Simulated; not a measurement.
# Pt2, r2SCAN: a self-consistent calculation at fixed positions

Program: an electronic-structure code (development build), plane waves with its own PAW datasets. The system is an isolated atom, molecule or cluster in a periodic box.

## Input

Lengths are in Å, energies in eV and positions fractional. Keys for the starting density, mixing and convergence are left out.

```yaml
crystal:
  lattice:
    - [9.127377, 0.0, 0.0]
    - [0.0, 13.898555, 0.0]
    - [0.0, 0.0, 10.902819]
  atoms:
    - { symbol: Pt, position: [0.751836, 0.936834, 0.618272] }
    - { symbol: Pt, position: [0.835859, 0.081021, 0.770422] }
kpoints:
  mp_grid: { grid: [1, 1, 1], shift: [0.0, 0.0, 0.0] }
magnetization:
  spin_polarized: false
scf:
  occupations: { method: gaussian, width: 0.2701 }
  lower_state_search: "off"
hamiltonian:
  pseudopotentials: { kind: paw }
  xc: r2scan
basis:
  ecutwfc: 500
```

## Result

- Free energy: -25064.3802 eV per cell, -12532.1901 eV per atom (its zero depends on the PAW datasets)
- Energy extrapolated to zero smearing: -25064.1143 eV per cell
- Valence electrons: 36
- k-points at the start of the run: 1
- Spin: not polarised

Electrons near each atom are the smooth valence density's integral over a sphere (radii in Å: Pt 1.40). The spheres may overlap, only waves up to 11 Å⁻¹ are summed, and the values aren't ionic charges.

| Atom | Electrons |
|---|---|
| Pt 1 | 16.52 |
| Pt 2 | 16.52 |

Long-wave Fourier components of the smooth valence density, as its integral over the cell times exp(-iG·r), in electrons:

| h k l | d, Å | Re | Im |
|---|---|---|---|
| 0 1 0 | 13.899 | 31.6 | -1.77 |
| 0 0 1 | 10.903 | -10.5 | 28.8 |
| 1 0 0 | 9.127 | 8.89 | 31.4 |
| 0 1 1 | 8.578 | -5.89 | 19.5 |
| 0 1 -1 | 8.578 | -13.2 | -30.8 |
| 1 1 0 | 7.629 | 8.15 | 23.7 |
| 1 -1 0 | 7.629 | 7.04 | 31.6 |
| 1 0 1 | 6.999 | -24.0 | -1.79 |
| 1 0 -1 | 6.999 | 25.7 | -18.5 |
| 0 2 0 | 6.949 | 20.1 | -2.27 |
| 1 1 1 | 6.251 | -12.0 | -0.22 |
| 1 1 -1 | 6.251 | 23.8 | -19.3 |
| 1 -1 1 | 6.251 | -30.0 | -3.94 |
| 1 -1 -1 | 6.251 | 21.0 | -13.5 |

This state isn't known to be the ground state.
